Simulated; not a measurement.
# U2Na2O8, a composed functional: a self-consistent calculation at fixed positions

Program: an electronic-structure code (development build), plane waves with its own PAW datasets. The cell matches entry 9001846 of the Crystallography Open Database, at 1.000 times its volume per atom.

## Input

Lengths are in Å, energies in eV and positions fractional. Keys for the starting density, mixing and convergence are left out.

```yaml
crystal:
  lattice:
    - [0.0, 2.28284, 11.77334]
    - [-1.977, -1.14142, 11.77334]
    - [1.977, -1.14142, 11.77334]
  atoms:
    - { symbol: U, position: [0.0, 0.0, 0.0], spin: 2.0 }
    - { symbol: U, position: [0.5, 0.5, 0.5], spin: 2.0 }
    - { symbol: Na, position: [0.25, 0.25, 0.25], spin: 0.0 }
    - { symbol: Na, position: [0.75, 0.75, 0.75], spin: 0.0 }
    - { symbol: O, position: [0.05345, 0.05345, 0.05345], spin: 0.0 }
    - { symbol: O, position: [0.55345, 0.55345, 0.55345], spin: 0.0 }
    - { symbol: O, position: [0.44655, 0.44655, 0.44655], spin: 0.0 }
    - { symbol: O, position: [0.94655, 0.94655, 0.94655], spin: 0.0 }
    - { symbol: O, position: [0.1744, 0.1744, 0.1744], spin: 0.0 }
    - { symbol: O, position: [0.6744, 0.6744, 0.6744], spin: 0.0 }
    - { symbol: O, position: [0.3256, 0.3256, 0.3256], spin: 0.0 }
    - { symbol: O, position: [0.8256, 0.8256, 0.8256], spin: 0.0 }
kpoints:
  mp_grid: { grid: [5, 5, 5], shift: [0.0, 0.0, 0.0] }
magnetization:
  spin_polarized: true
scf:
  occupations: { method: fermi_dirac }
hamiltonian:
  pseudopotentials: { kind: paw }
  xc: { exchange: r2scan, correlation: pbe }
basis:
  ecutwfc: 500
```

## Result

- Free energy: -35729.8448 eV per cell, -2977.4871 eV per atom (its zero depends on the PAW datasets)
- Energy extrapolated to zero smearing: -35729.7689 eV per cell
- Valence electrons: 94
- k-points at the start of the run: 19
- Spin: collinear
- Total spin moment of the cell: about 1.7 μB

Electrons near each atom are the smooth valence density's integral over a sphere (radii in Å: U 1.40, Na 1.40, O 0.95). The spheres may overlap, only waves up to 11 Å⁻¹ are summed, and the values aren't ionic charges. The spin moments are the program's own, from other spheres that don't overlap.

| Atom | Electrons | Spin moment, μB |
|---|---|---|
| U 1 | 11.62 | 0.01 |
| U 2 | 11.62 | 0.01 |
| Na 3 | 8.26 | 0.00 |
| Na 4 | 8.26 | 0.00 |
| O 5 | 5.78 | 0.07 |
| O 6 | 5.78 | 0.07 |
| O 7 | 5.78 | 0.07 |
| O 8 | 5.78 | 0.07 |
| O 9 | 5.68 | 0.36 |
| O 10 | 5.68 | 0.36 |
| O 11 | 5.68 | 0.36 |
| O 12 | 5.68 | 0.36 |

Long-wave Fourier components of the smooth valence density, as the integral over the cell of the density times exp(-iG·r), in electrons:

| h k l | d, Å | Re | Im |
|---|---|---|---|
| 2 2 2 | 5.887 | 16.6 | 0.00 |
| 1 0 1 | 3.362 | 2.69 | 0.00 |
| 1 1 0 | 3.362 | 2.69 | 0.00 |
| 0 1 1 | 3.362 | 2.69 | 0.00 |
| 1 1 2 | 3.193 | 23.7 | 0.00 |
| 1 2 1 | 3.193 | 23.7 | 0.00 |
| 2 1 1 | 3.193 | 23.7 | 0.00 |
| 4 4 4 | 2.943 | 26.9 | 0.00 |
| 3 2 3 | 2.706 | -6.61 | 0.00 |
| 2 3 3 | 2.706 | -6.61 | 0.00 |
| 3 3 2 | 2.706 | -6.61 | 0.00 |
| 3 3 4 | 2.458 | -20.7 | 0.00 |
| 3 4 3 | 2.458 | -20.7 | 0.00 |
| 4 3 3 | 2.458 | -20.7 | 0.00 |

This state isn't known to be the ground state. An open f shell has many self-consistent states, and a run often ends in a higher one.
